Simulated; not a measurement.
# CNH3, a composed functional: a self-consistent calculation at fixed positions

Program: an electronic-structure code (development build), plane waves with its own PAW datasets. The system is an isolated atom, molecule or cluster in a periodic box.

## Input

Lengths are in Å, energies in eV and positions fractional. Keys for the starting density, mixing and convergence are left out.

```yaml
crystal:
  lattice:
    - [13.400688, 0.0, 0.0]
    - [0.0, 12.875256, 0.0]
    - [0.0, 0.0, 13.543837]
  atoms:
    - { symbol: C, position: [0.488698835, 0.511939128, 0.516089525] }
    - { symbol: "N", position: [0.516866207, 0.486382107, 0.432371335] }
    - { symbol: H, position: [0.532295667, 0.480311066, 0.581299304] }
    - { symbol: H, position: [0.42317335, 0.559557168, 0.530036213] }
    - { symbol: H, position: [0.57682665, 0.440442832, 0.418700696] }
kpoints:
  mp_grid: { grid: [1, 1, 1], shift: [0.0, 0.0, 0.0] }
magnetization:
  spin_polarized: false
scf:
  occupations: { method: fixed }
  lower_state_search: "off"
hamiltonian:
  pseudopotentials: { kind: paw }
  xc:
    exchange: { pbe: { weight: 1.0, kappa: 0.838, mu: 0.2359 } }
    correlation: pbe
basis:
  ecutwfc: 420
```

## Result

- Free energy: -684.2836 eV per cell, -136.8567 eV per atom (its zero depends on the PAW datasets)
- Valence electrons: 12
- k-points at the start of the run: 1
- Spin: not polarised

Electrons near each atom are the smooth valence density's integral over a sphere (radii in Å: C 1.06, N 1.02, H 0.66). The spheres may overlap, only waves up to 11 Å⁻¹ are summed, and the values aren't ionic charges.

| Atom | Electrons |
|---|---|
| C 1 | 4.82 |
| N 2 | 5.45 |
| H 3 | 0.83 |
| H 4 | 0.88 |
| H 5 | 0.96 |

Long-wave Fourier components of the smooth valence density, as its integral over the cell times exp(-iG·r), in electrons:

| h k l | d, Å | Re | Im |
|---|---|---|---|
| 0 0 1 | 13.544 | -11.0 | -1.56 |
| 1 0 0 | 13.401 | -11.5 | 0.38 |
| 0 1 0 | 12.875 | -11.5 | -0.21 |
| 1 0 1 | 9.526 | 10.8 | 1.22 |
| 1 0 -1 | 9.526 | 10.1 | -1.78 |
| 0 1 1 | 9.332 | 10.2 | 1.64 |
| 0 1 -1 | 9.332 | 10.9 | -1.37 |
| 1 1 0 | 9.284 | 11.4 | -0.17 |
| 1 -1 0 | 9.284 | 10.7 | -0.58 |
| 1 1 1 | 7.658 | -10.4 | -1.34 |
| 1 1 -1 | 7.658 | -10.3 | 1.63 |
| 1 -1 1 | 7.658 | -10.4 | -1.00 |
| 1 -1 -1 | 7.658 | -9.08 | 1.83 |
| 0 0 2 | 6.772 | 8.23 | 2.54 |

This state isn't known to be the ground state.
